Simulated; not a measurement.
# Te4Cd4, a composed functional: a self-consistent calculation at fixed positions

Program: an electronic-structure code (development build), plane waves with its own PAW datasets. The cell is strained, with displaced atoms. It was generated, and needn't be a real material.

## Input

Lengths are in Å, energies in eV and positions fractional. Keys for the starting density, mixing and convergence are left out.

```yaml
crystal:
  lattice:
    - [-3.121817, 3.236934, 6.427221]
    - [2.880771, -3.277611, 6.327036]
    - [3.043688, 3.299666, -0.070431]
  atoms:
    - { symbol: Te, position: [0.165346, 0.107475, 0.542431] }
    - { symbol: Te, position: [0.139347, 0.602844, 0.968949] }
    - { symbol: Te, position: [0.627087, 0.080405, 0.991766] }
    - { symbol: Te, position: [0.655454, 0.582096, 0.49773] }
    - { symbol: Cd, position: [0.030972, 0.988763, 0.976417] }
    - { symbol: Cd, position: [0.995743, 0.500942, 0.472448] }
    - { symbol: Cd, position: [0.515177, 0.004932, 0.451416] }
    - { symbol: Cd, position: [0.516578, 0.493839, 0.088828] }
kpoints:
  mp_grid: { grid: [3, 3, 4], shift: [0.0, 0.0, 0.5] }
magnetization:
  spin_polarized: false
scf:
  occupations: { method: cold, width: 0.1381 }
  lower_state_search: "off"
hamiltonian:
  pseudopotentials: { kind: paw }
  xc: { exchange: r2scan, correlation: pbe }
basis:
  ecutwfc: 500
```

## Result

- Free energy: -61051.0264 eV per cell, -7631.3783 eV per atom (its zero depends on the PAW datasets)
- Energy extrapolated to zero smearing: -61051.0264 eV per cell
- Valence electrons: 144
- k-points at the start of the run: 18
- Spin: not polarised

Electrons near each atom are the smooth valence density's integral over a sphere (radii in Å: Te 1.40, Cd 1.40). The spheres may overlap, only waves up to 11 Å⁻¹ are summed, and the values aren't ionic charges.

| Atom | Electrons |
|---|---|
| Te 1 | 14.30 |
| Te 2 | 14.24 |
| Te 3 | 14.33 |
| Te 4 | 14.43 |
| Cd 5 | 18.73 |
| Cd 6 | 18.85 |
| Cd 7 | 18.98 |
| Cd 8 | 18.88 |

Long-wave Fourier components of the smooth valence density, as its integral over the cell times exp(-iG·r), in electrons:

| h k l | d, Å | Re | Im |
|---|---|---|---|
| 1 0 0 | 7.341 | -1.75 | -0.62 |
| 0 1 0 | 7.176 | -0.20 | -0.07 |
| 1 1 0 | 6.373 | -5.32 | -1.84 |
| 0 0 1 | 4.473 | -1.48 | -7.90 |
| 1 -1 0 | 4.414 | -1.93 | -9.57 |
| 0 1 -1 | 3.949 | 4.75 | -6.34 |
| 1 0 1 | 3.906 | 7.30 | 11.2 |
| 2 1 0 | 3.865 | 0.08 | -5.67 |
| 1 2 0 | 3.793 | -6.91 | 6.36 |
| 1 0 -1 | 3.739 | -4.32 | -18.4 |
| 1 1 -1 | 3.719 | 53.9 | 38.5 |
| 2 0 0 | 3.671 | 46.8 | -52.6 |
| 0 1 1 | 3.659 | 5.20 | 12.7 |
| 1 1 1 | 3.606 | 53.7 | 38.9 |

This state isn't known to be the ground state.
